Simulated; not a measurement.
# SbRhMn, a composed functional: a self-consistent calculation at fixed positions

Program: an electronic-structure code (development build), plane waves with its own PAW datasets. The cell matches entry 1538780 of the Crystallography Open Database, at 0.971 times its volume per atom.

## Input

Lengths are in Å, energies in eV and positions fractional. Keys for the starting density, mixing and convergence are left out.

```yaml
crystal:
  lattice:
    - [0.0, 3.042068, 3.042068]
    - [3.042068, 0.0, 3.042068]
    - [3.042068, 3.042068, 0.0]
  atoms:
    - { symbol: Sb, position: [0.0, 0.0, 0.0] }
    - { symbol: Rh, position: [0.25, 0.25, 0.25], spin: 1.0 }
    - { symbol: Mn, position: [0.5, 0.5, 0.5], spin: 4.5 }
kpoints:
  mp_grid: { grid: [5, 5, 5], shift: [0, 0, 0] }
magnetization:
  spin_polarized: true
scf:
  occupations: { method: gaussian, width: 0.1093 }
hamiltonian:
  pseudopotentials: { kind: paw }
  xc:
    exchange: pbe
    correlation: pbe
    exx: { coeff: 0.319, omega: 0.143 }
basis:
  ecutwfc: 420
```

## Result

- Free energy: -16795.0843 eV per cell, -5598.3614 eV per atom (its zero depends on the PAW datasets)
- Energy extrapolated to zero smearing: -16795.0786 eV per cell
- Valence electrons: 47
- k-points at the start of the run: 10
- Spin: collinear
- Total spin moment of the cell: about 4.0 μB

Electrons near each atom are the smooth valence density's integral over a sphere (radii in Å: Sb 1.40, Rh 1.40, Mn 1.40). The spheres may overlap, only waves up to 11 Å⁻¹ are summed, and the values aren't ionic charges. The spin moments are the program's own, from other spheres that don't overlap.

| Atom | Electrons | Spin moment, μB |
|---|---|---|
| Sb 1 | 13.25 | -0.10 |
| Rh 2 | 16.67 | -0.13 |
| Mn 3 | 14.10 | 4.29 |

Long-wave Fourier components of the smooth valence density, as its integral over the cell times exp(-iG·r), in electrons:

| h k l | d, Å | Re | Im |
|---|---|---|---|
| 0 0 1 | 3.513 | -1.26 | -12.1 |
| 0 1 0 | 3.513 | -1.26 | -12.1 |
| 1 0 0 | 3.513 | -1.26 | -12.1 |
| 1 1 1 | 3.513 | -1.26 | 12.1 |
| 0 1 1 | 3.042 | 8.42 | 0.00 |
| 1 0 1 | 3.042 | 8.42 | 0.00 |
| 1 1 0 | 3.042 | 8.42 | 0.00 |
| 0 1 -1 | 2.151 | 21.8 | 0.00 |
| 1 0 -1 | 2.151 | 21.8 | 0.00 |
| 1 1 2 | 2.151 | 21.8 | 0.00 |
| 1 2 1 | 2.151 | 21.8 | 0.00 |
| 1 -1 0 | 2.151 | 21.8 | 0.00 |
| 2 1 1 | 2.151 | 21.8 | 0.00 |
| 1 1 -1 | 1.834 | -1.66 | -5.69 |

This state isn't known to be the ground state.
